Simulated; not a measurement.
# AlCl4, PBE: a self-consistent calculation at fixed positions

Program: an electronic-structure code (development build), plane waves with its own PAW datasets. The system is an isolated atom, molecule or cluster in a periodic box.

## Input

Lengths are in Å, energies in eV and positions fractional. Keys for the starting density, mixing and convergence are left out.

```yaml
crystal:
  lattice:
    - [10.636134, 0.0, 0.0]
    - [0.0, 10.636134, 0.0]
    - [0.0, 0.0, 10.636134]
  atoms:
    - { symbol: Al, position: [0.5, 0.5, 0.5], spin: 2.0 }
    - { symbol: Cl, position: [0.610288865, 0.610288865, 0.610288865] }
    - { symbol: Cl, position: [0.610288865, 0.389711135, 0.389711135] }
    - { symbol: Cl, position: [0.389711135, 0.610288865, 0.389711135] }
    - { symbol: Cl, position: [0.389711135, 0.389711135, 0.610288865] }
kpoints:
  mp_grid: { grid: [1, 1, 1], shift: [0.0, 0.0, 0.0] }
magnetization:
  spin_polarized: true
scf:
  occupations: { method: gaussian, width: 0.1245 }
hamiltonian:
  pseudopotentials: { kind: paw }
  xc: pbe
basis:
  ecutwfc: 420
total_charge: -1
```

## Result

- Free energy: -4866.3207 eV per cell, -973.2641 eV per atom (its zero depends on the PAW datasets)
- Energy extrapolated to zero smearing: -4866.3207 eV per cell
- Valence electrons: 32
- k-points at the start of the run: 1
- Spin: collinear, with every site's spin moment under 0.01 μB

Electrons near each atom are the smooth valence density's integral over a sphere (radii in Å: Al 1.40, Cl 1.28). The spheres may overlap, only waves up to 11 Å⁻¹ are summed, and the values aren't ionic charges.

| Atom | Electrons |
|---|---|
| Al 1 | 3.58 |
| Cl 2 | 6.34 |
| Cl 3 | 6.34 |
| Cl 4 | 6.34 |
| Cl 5 | 6.34 |

Long-wave Fourier components of the smooth valence density, as its integral over the cell times exp(-iG·r), in electrons:

| h k l | d, Å | Re | Im |
|---|---|---|---|
| 0 0 1 | 10.636 | -23.5 | 0.00 |
| 0 1 0 | 10.636 | -23.5 | 0.00 |
| 1 0 0 | 10.636 | -23.5 | 0.00 |
| 0 1 1 | 7.521 | 17.4 | 0.00 |
| 0 1 -1 | 7.521 | 17.4 | 0.00 |
| 1 0 1 | 7.521 | 17.4 | 0.00 |
| 1 0 -1 | 7.521 | 17.4 | 0.00 |
| 1 1 0 | 7.521 | 17.4 | 0.00 |
| 1 -1 0 | 7.521 | 17.4 | 0.00 |
| 1 1 1 | 6.141 | -12.9 | -6.37 |
| 1 1 -1 | 6.141 | -12.9 | 6.37 |
| 1 -1 1 | 6.141 | -12.9 | 6.37 |
| 1 -1 -1 | 6.141 | -12.9 | -6.37 |
| 0 0 2 | 5.318 | 5.78 | 0.00 |

This state isn't known to be the ground state.
